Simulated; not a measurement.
# S12Si6, PBE: a self-consistent calculation at fixed positions

Program: an electronic-structure code (development build), plane waves with its own PAW datasets. The cell is a slab in vacuum. It was generated, and needn't be a real material.

## Input

Lengths are in Å, energies in eV and positions fractional. Keys for the starting density, mixing and convergence are left out.

```yaml
crystal:
  lattice:
    - [6.183159, 0.0, 0.0]
    - [2.714992, -5.036365, 0.0]
    - [0.0, 0.0, 25.893622]
  atoms:
    - { symbol: S, position: [0.325761, 0.160674, 0.152724] }
    - { symbol: S, position: [0.806938, 0.440894, 0.33325] }
    - { symbol: S, position: [0.342988, 0.727508, 0.509985] }
    - { symbol: S, position: [0.179896, 0.176837, 0.029324] }
    - { symbol: S, position: [0.691858, 0.475127, 0.212803] }
    - { symbol: S, position: [0.190741, 0.766437, 0.393146] }
    - { symbol: S, position: [0.549023, 0.502423, 0.077204] }
    - { symbol: S, position: [0.05669, 0.814234, 0.252702] }
    - { symbol: S, position: [0.52746, 0.124631, 0.43846] }
    - { symbol: S, position: [0.983936, 0.797675, 0.108539] }
    - { symbol: S, position: [0.48387, 0.08761, 0.288463] }
    - { symbol: S, position: [0.976949, 0.424201, 0.464284] }
    - { symbol: Si, position: [0.263843, 0.396436, 0.088272] }
    - { symbol: Si, position: [0.737071, 0.712294, 0.272934] }
    - { symbol: Si, position: [0.267681, 0.006907, 0.44883] }
    - { symbol: Si, position: [0.254973, 0.910293, 0.094709] }
    - { symbol: Si, position: [0.743375, 0.206536, 0.272578] }
    - { symbol: Si, position: [0.274228, 0.513153, 0.448909] }
kpoints:
  mp_grid: { grid: [4, 4, 1], shift: [0.0, 0.5, 0.0] }
magnetization:
  spin_polarized: false
scf:
  occupations: { method: fermi_dirac }
  lower_state_search: "off"
hamiltonian:
  pseudopotentials: { kind: paw }
  xc: pbe
basis:
  ecutwfc: 420
```

## Result

- Free energy: -14649.4668 eV per cell, -813.8593 eV per atom (its zero depends on the PAW datasets)
- Energy extrapolated to zero smearing: -14649.4668 eV per cell
- Valence electrons: 96
- k-points at the start of the run: 8
- Spin: not polarised

Electrons near each atom are the smooth valence density's integral over a sphere (radii in Å: S 1.32, Si 1.40). The spheres may overlap, only waves up to 11 Å⁻¹ are summed, and the values aren't ionic charges.

| Atom | Electrons |
|---|---|
| S 1 | 5.46 |
| S 2 | 5.47 |
| S 3 | 5.47 |
| S 4 | 5.41 |
| S 5 | 5.50 |
| S 6 | 5.63 |
| S 7 | 5.44 |
| S 8 | 5.31 |
| S 9 | 5.66 |
| S 10 | 5.50 |
| S 11 | 5.65 |
| S 12 | 5.42 |
| Si 13 | 4.08 |
| Si 14 | 4.08 |
| Si 15 | 4.05 |
| Si 16 | 3.88 |
| Si 17 | 4.07 |
| Si 18 | 4.52 |

Long-wave Fourier components of the smooth valence density, as its integral over the cell times exp(-iG·r), in electrons:

| h k l | d, Å | Re | Im |
|---|---|---|---|
| 0 0 1 | 25.894 | -7.84 | -56.4 |
| 0 0 2 | 12.947 | 7.13 | -1.45 |
| 0 0 3 | 8.631 | -8.18 | -19.1 |
| 0 0 4 | 6.473 | 8.11 | -3.60 |
| 1 0 0 | 5.443 | -2.28 | -11.7 |
| 1 0 1 | 5.326 | 2.91 | 0.73 |
| 1 0 -1 | 5.326 | 0.15 | -1.15 |
| 0 0 5 | 5.179 | -15.4 | -20.8 |
| 1 1 0 | 5.093 | 1.55 | -3.87 |
| 0 1 0 | 5.036 | -2.69 | -0.32 |
| 1 0 2 | 5.017 | -5.49 | -18.2 |
| 1 0 -2 | 5.017 | 4.88 | -20.3 |
| 1 1 1 | 4.997 | -0.92 | -1.02 |
| 1 1 -1 | 4.997 | -1.34 | 0.04 |

This state isn't known to be the ground state.
